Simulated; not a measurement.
# Ba2Y2Ag2Te6, r2SCAN: a self-consistent calculation at fixed positions

Program: an electronic-structure code (development build), plane waves with its own PAW datasets. The cell is strained, with displaced atoms. It was generated, and needn't be a real material.

## Input

Lengths are in Å, energies in eV and positions fractional. Keys for the starting density, mixing and convergence are left out.

```yaml
crystal:
  lattice:
    - [4.438816, -0.084295, -0.154171]
    - [2.359256, -7.457677, -0.147328]
    - [0.390342, -0.107198, -11.334839]
  atoms:
    - { symbol: Ba, position: [0.73405, 0.494893, 0.755316] }
    - { symbol: Ba, position: [0.127348, 0.54139, 0.261163] }
    - { symbol: "Y", position: [0.037608, 0.983918, 0.012008] }
    - { symbol: "Y", position: [0.986389, 0.009198, 0.539777] }
    - { symbol: Ag, position: [0.501791, 0.075392, 0.741172] }
    - { symbol: Ag, position: [0.445646, 0.967019, 0.252052] }
    - { symbol: Te, position: [0.378902, 0.299397, 0.935907] }
    - { symbol: Te, position: [0.641508, 0.741465, 0.44439] }
    - { symbol: Te, position: [0.670746, 0.678444, 0.033198] }
    - { symbol: Te, position: [0.390021, 0.234328, 0.536385] }
    - { symbol: Te, position: [0.048859, 0.811509, 0.752741] }
    - { symbol: Te, position: [0.820783, 0.198263, 0.24768] }
kpoints:
  mp_grid: { grid: [4, 3, 2], shift: [0.5, 0.0, 0.0] }
magnetization:
  spin_polarized: false
scf:
  occupations: { method: cold, width: 0.0174 }
  lower_state_search: "off"
hamiltonian:
  pseudopotentials: { kind: paw }
  xc: r2scan
basis:
  ecutwfc: 500
```

## Result

- Free energy: -76839.8470 eV per cell, -6403.3206 eV per atom (its zero depends on the PAW datasets)
- Energy extrapolated to zero smearing: -76839.8470 eV per cell
- Valence electrons: 176
- k-points at the start of the run: 12
- Spin: not polarised

Electrons near each atom are the smooth valence density's integral over a sphere (radii in Å: Ba 1.40, Y 1.40, Ag 1.40, Te 1.40). The spheres may overlap, only waves up to 11 Å⁻¹ are summed, and the values aren't ionic charges.

| Atom | Electrons |
|---|---|
| Ba 1 | 7.39 |
| Ba 2 | 7.40 |
| Y 3 | 8.65 |
| Y 4 | 8.97 |
| Ag 5 | 18.21 |
| Ag 6 | 18.05 |
| Te 7 | 14.21 |
| Te 8 | 14.28 |
| Te 9 | 14.19 |
| Te 10 | 14.39 |
| Te 11 | 14.36 |
| Te 12 | 14.23 |

Long-wave Fourier components of the smooth valence density, as its integral over the cell times exp(-iG·r), in electrons:

| h k l | d, Å | Re | Im |
|---|---|---|---|
| 0 0 1 | 11.313 | -1.07 | 2.78 |
| 0 1 0 | 7.411 | 35.8 | -3.18 |
| 0 1 1 | 6.248 | -7.80 | 2.75 |
| 0 1 -1 | 6.151 | -14.2 | 1.39 |
| 0 0 2 | 5.657 | -14.2 | 1.79 |
| 0 1 2 | 4.534 | -21.9 | -4.89 |
| 0 1 -2 | 4.460 | -17.3 | 12.1 |
| 1 1 0 | 4.287 | -24.6 | 7.03 |
| 1 0 0 | 4.201 | -27.1 | 6.73 |
| 1 1 1 | 4.107 | -20.1 | -1.63 |
| 1 0 1 | 4.018 | 13.3 | 0.41 |
| 1 1 -1 | 3.917 | 32.4 | -2.30 |
| 1 0 -1 | 3.863 | -6.54 | -0.93 |
| 0 0 3 | 3.771 | 2.62 | 4.44 |

This state isn't known to be the ground state.
